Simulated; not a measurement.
# Ca2Al2Br2, PBE: a self-consistent calculation at fixed positions

Program: an electronic-structure code (development build), plane waves with its own PAW datasets. The cell is a known structure type with other elements put in, at an estimated volume. It was generated, and needn't be a real material.

## Input

Lengths are in Å, energies in eV and positions fractional. Keys for the starting density, mixing and convergence are left out.

```yaml
crystal:
  lattice:
    - [3.992001, 0.0, 0.0]
    - [0.0, 3.992001, 0.0]
    - [0.0, 0.0, 8.185776]
  atoms:
    - { symbol: Ca, position: [0.0, 0.5, 0.14] }
    - { symbol: Ca, position: [0.5, 0.0, 0.86] }
    - { symbol: Al, position: [0.0, 0.0, 0.0] }
    - { symbol: Al, position: [0.5, 0.5, 0.0] }
    - { symbol: Br, position: [0.0, 0.5, 0.67] }
    - { symbol: Br, position: [0.5, 0.0, 0.33] }
kpoints:
  mp_grid: { grid: [5, 5, 3], shift: [0.5, 0.5, 0.0] }
magnetization:
  spin_polarized: false
scf:
  occupations: { method: fermi_dirac, width: 0.0147 }
  lower_state_search: "off"
hamiltonian:
  pseudopotentials: { kind: paw }
  xc: pbe
basis:
  ecutwfc: 420
```

## Result

- Free energy: -10267.6721 eV per cell, -1711.2787 eV per atom (its zero depends on the PAW datasets)
- Energy extrapolated to zero smearing: -10267.6704 eV per cell
- Valence electrons: 40
- k-points at the start of the run: 12
- Spin: not polarised

Electrons near each atom are the smooth valence density's integral over a sphere (radii in Å: Ca 1.40, Al 1.40, Br 1.40). The spheres may overlap, only waves up to 11 Å⁻¹ are summed, and the values aren't ionic charges.

| Atom | Electrons |
|---|---|
| Ca 1 | 9.26 |
| Ca 2 | 9.26 |
| Al 3 | 2.81 |
| Al 4 | 2.81 |
| Br 5 | 6.02 |
| Br 6 | 6.02 |

Long-wave Fourier components of the smooth valence density, as its integral over the cell times exp(-iG·r), in electrons:

| h k l | d, Å | Re | Im |
|---|---|---|---|
| 0 0 1 | 8.186 | 10.5 | 0.00 |
| 0 0 2 | 4.093 | -4.27 | 0.00 |
| 0 1 1 | 3.588 | 0.00 | 3.27 |
| 0 1 -1 | 3.588 | 0.00 | -3.27 |
| 1 0 1 | 3.588 | 0.00 | -3.27 |
| 1 0 -1 | 3.588 | 0.00 | 3.27 |
| 0 1 2 | 2.858 | 0.00 | 15.1 |
| 0 1 -2 | 2.858 | 0.00 | -15.1 |
| 1 0 2 | 2.858 | 0.00 | -15.1 |
| 1 0 -2 | 2.858 | 0.00 | 15.1 |
| 1 1 0 | 2.823 | -15.1 | 0.00 |
| 1 -1 0 | 2.823 | -15.1 | 0.00 |
| 0 0 3 | 2.729 | -3.44 | 0.00 |
| 1 1 1 | 2.669 | -3.98 | 0.00 |

This state isn't known to be the ground state.
